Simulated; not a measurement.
# DyN, r2SCAN with spin-orbit coupling: a self-consistent calculation at fixed positions

Program: an electronic-structure code (development build), plane waves with its own PAW datasets. The cell matches entry 9008624 of the Crystallography Open Database, at 1.010 times its volume per atom.

## Input

Lengths are in Å, energies in eV and positions fractional. Keys for the starting density, mixing and convergence are left out.

```yaml
crystal:
  lattice:
    - [0.0, 2.46055, 2.46055]
    - [2.46055, 0.0, 2.46055]
    - [2.46055, 2.46055, 0.0]
  atoms:
    - { symbol: Dy, position: [0.0, 0.0, 0.0], spin: 5, spin_axis: [0.70711, 0.70711, 0.0] }
    - { symbol: "N", position: [0.5, 0.5, 0.5] }
kpoints:
  mp_grid: { grid: [6, 6, 6], shift: [0.0, 0.0, 0.0] }
magnetization:
  noncollinear: true
  spin_orbit: true
scf:
  occupations: { method: fermi_dirac, width: 0.1184 }
hamiltonian:
  pseudopotentials: { kind: paw_fr }
  xc: r2scan
basis:
  ecutwfc: 500
```

## Result

- Free energy: -10986.3486 eV per cell, -5493.1743 eV per atom (its zero depends on the PAW datasets)
- Energy extrapolated to zero smearing: -10986.3379 eV per cell
- Valence electrons: 25
- k-points at the start of the run: 46
- Spin: spinor wavefunctions
- Total spin moment of the cell: about (3.5, 3.5, 0.0) μB

Electrons near each atom are the smooth valence density's integral over a sphere (radii in Å: Dy 1.40, N 1.02). The spheres may overlap, only waves up to 11 Å⁻¹ are summed, and the values aren't ionic charges. The spin moments are the program's own, under a smooth weight round each atom that overlaps its neighbours', so an atom can show some of a neighbour's spin and they needn't add up to the total.

| Atom | Electrons | Spin moment (x, y, z), μB |
|---|---|---|
| Dy 1 | 17.83 | 3.40, 3.40, 0.00 |
| N 2 | 4.85 | 0.05, 0.05, 0.00 |

Long-wave Fourier components of the smooth valence density, as its integral over the cell times exp(-iG·r), in electrons:

| h k l | d, Å | Re | Im |
|---|---|---|---|
| 0 1 0 | 2.841 | 8.65 | 0.00 |
| 1 0 0 | 2.841 | 8.65 | 0.00 |
| 1 1 1 | 2.841 | 8.68 | 0.00 |
| 0 0 1 | 2.841 | 8.68 | 0.00 |
| 0 1 1 | 2.461 | 13.6 | 0.00 |
| 1 0 1 | 2.461 | 13.6 | 0.00 |
| 1 1 0 | 2.461 | 13.6 | 0.00 |
| 1 2 1 | 1.740 | 8.49 | 0.00 |
| 2 1 1 | 1.740 | 8.49 | 0.00 |
| 0 1 -1 | 1.740 | 8.49 | 0.00 |
| 1 0 -1 | 1.740 | 8.49 | 0.00 |
| 1 1 2 | 1.740 | 8.49 | 0.00 |
| 1 -1 0 | 1.740 | 8.44 | 0.00 |
| 1 2 2 | 1.484 | 4.38 | 0.00 |

A later search on this cell and these settings reached a state 10 meV per atom lower, so the state above isn't the ground state. An open f shell has many self-consistent states, and a run often ends in a higher one.
